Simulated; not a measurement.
# RuCl2, PBE: a self-consistent calculation at fixed positions

Program: an electronic-structure code (development build), plane waves with its own PAW datasets. The cell is a known structure type with other elements put in, then strained and with its atoms displaced. It was generated, and needn't be a real material.

## Input

Lengths are in Å, energies in eV and positions fractional. Keys for the starting density, mixing and convergence are left out.

```yaml
crystal:
  lattice:
    - [0.99994, -3.463719, -0.011939]
    - [0.053015, 1.893322, -3.105919]
    - [6.264015, 0.066031, -0.067641]
  atoms:
    - { symbol: Ru, position: [0.967559, 0.957859, 0.021584] }
    - { symbol: Cl, position: [0.546969, 0.774439, 0.75064] }
    - { symbol: Cl, position: [0.528911, 0.287388, 0.246977] }
kpoints:
  mp_grid: { grid: [6, 6, 3], shift: [0.0, 0.5, 0.0] }
magnetization:
  spin_polarized: false
scf:
  occupations: { method: gaussian, width: 0.0464 }
  lower_state_search: "off"
hamiltonian:
  pseudopotentials: { kind: paw }
  xc: pbe
basis:
  ecutwfc: 420
```

## Result

- Free energy: -8037.8068 eV per cell, -2679.2689 eV per atom (its zero depends on the PAW datasets)
- Energy extrapolated to zero smearing: -8037.8068 eV per cell
- Valence electrons: 30
- k-points at the start of the run: 54
- Spin: not polarised

Electrons near each atom are the smooth valence density's integral over a sphere (radii in Å: Ru 1.40, Cl 1.28). The spheres may overlap, only waves up to 11 Å⁻¹ are summed, and the values aren't ionic charges.

| Atom | Electrons |
|---|---|
| Ru 1 | 14.86 |
| Cl 2 | 6.16 |
| Cl 3 | 6.24 |

Long-wave Fourier components of the smooth valence density, as its integral over the cell times exp(-iG·r), in electrons:

| h k l | d, Å | Re | Im |
|---|---|---|---|
| 0 0 1 | 5.924 | 13.8 | -1.83 |
| 0 1 0 | 3.106 | 9.27 | 2.69 |
| 1 -1 0 | 3.095 | 10.6 | -0.61 |
| 1 0 1 | 3.083 | 9.32 | 0.76 |
| 0 1 1 | 2.998 | 2.78 | 2.57 |
| 1 0 0 | 2.967 | 2.72 | 3.61 |
| 0 0 2 | 2.962 | 2.42 | -2.73 |
| 1 -1 1 | 2.925 | 2.62 | -1.62 |
| 1 -1 -1 | 2.592 | 13.6 | 0.36 |
| 0 1 -1 | 2.556 | 12.7 | 2.20 |
| 1 0 2 | 2.550 | 13.2 | -1.70 |
| 0 1 2 | 2.385 | 7.60 | -0.05 |
| 1 0 -1 | 2.364 | 7.19 | 2.50 |
| 1 -1 2 | 2.316 | 6.32 | -2.39 |

This state isn't known to be the ground state.
